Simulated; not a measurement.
# Yb8P6, PBE: a self-consistent calculation at fixed positions

Program: an electronic-structure code (development build), plane waves with its own PAW datasets. The cell is a known structure type with other elements put in, then strained and with its atoms displaced. It was generated, and needn't be a real material.

## Input

Lengths are in Å, energies in eV and positions fractional. Keys for the starting density, mixing and convergence are left out.

```yaml
crystal:
  lattice:
    - [6.205699, 3.605542, 2.561969]
    - [-6.219644, 3.629268, 2.562587]
    - [0.013574, -7.214196, 2.532495]
  atoms:
    - { symbol: Yb, position: [0.3809, 0.381026, 0.377531] }
    - { symbol: Yb, position: [0.878631, 0.883899, 0.878912] }
    - { symbol: Yb, position: [0.239624, 0.742295, 0.104208] }
    - { symbol: Yb, position: [0.109375, 0.246612, 0.741785] }
    - { symbol: Yb, position: [0.756847, 0.113689, 0.255893] }
    - { symbol: Yb, position: [0.622814, 0.253983, 0.747181] }
    - { symbol: Yb, position: [0.245509, 0.742472, 0.610224] }
    - { symbol: Yb, position: [0.751432, 0.610946, 0.243313] }
    - { symbol: P, position: [0.126417, 0.004503, 0.370493] }
    - { symbol: P, position: [0.363108, 0.124949, 0.992309] }
    - { symbol: P, position: [0.001312, 0.366412, 0.118651] }
    - { symbol: P, position: [0.86344, 0.50719, 0.623566] }
    - { symbol: P, position: [0.500006, 0.627121, 0.865939] }
    - { symbol: P, position: [0.621987, 0.853822, 0.494376] }
kpoints:
  mp_grid: { grid: [3, 3, 3], shift: [0.5, 0.5, 0.5] }
magnetization:
  spin_polarized: false
scf:
  occupations: { method: fermi_dirac }
  lower_state_search: "off"
hamiltonian:
  pseudopotentials: { kind: paw }
  xc: pbe
basis:
  ecutwfc: 420
```

## Result

- Free energy: -114911.9232 eV per cell, -8207.9945 eV per atom (its zero depends on the PAW datasets)
- Energy extrapolated to zero smearing: -114911.4710 eV per cell
- Valence electrons: 222
- k-points at the start of the run: 14
- Spin: not polarised

Electrons near each atom are the smooth valence density's integral over a sphere (radii in Å: Yb 1.40, P 1.39). The spheres may overlap, only waves up to 11 Å⁻¹ are summed, and the values aren't ionic charges.

| Atom | Electrons |
|---|---|
| Yb 1 | 22.02 |
| Yb 2 | 22.03 |
| Yb 3 | 21.99 |
| Yb 4 | 22.01 |
| Yb 5 | 21.98 |
| Yb 6 | 22.00 |
| Yb 7 | 22.00 |
| Yb 8 | 22.00 |
| P 9 | 4.47 |
| P 10 | 4.45 |
| P 11 | 4.49 |
| P 12 | 4.50 |
| P 13 | 4.47 |
| P 14 | 4.47 |

Long-wave Fourier components of the smooth valence density, as its integral over the cell times exp(-iG·r), in electrons:

| h k l | d, Å | Re | Im |
|---|---|---|---|
| 0 1 0 | 6.254 | -2.32 | -0.29 |
| 0 1 -1 | 6.254 | 0.44 | 1.39 |
| 1 0 0 | 6.247 | 4.05 | 1.48 |
| 0 0 1 | 6.237 | -0.74 | 0.74 |
| 1 0 -1 | 6.233 | 1.56 | -0.06 |
| 1 -1 0 | 6.213 | 1.04 | 1.48 |
| 1 1 -1 | 4.433 | -1.85 | -1.40 |
| 1 -1 1 | 4.406 | -1.00 | -3.07 |
| 1 -1 -1 | 4.397 | 0.63 | -0.06 |
| 1 1 0 | 3.616 | 36.1 | 29.1 |
| 0 2 -1 | 3.614 | 29.8 | 37.1 |
| 1 1 -2 | 3.611 | 35.8 | 27.0 |
| 1 0 1 | 3.605 | 32.6 | 28.1 |
| 0 1 1 | 3.604 | 31.8 | 30.8 |

This state isn't known to be the ground state.
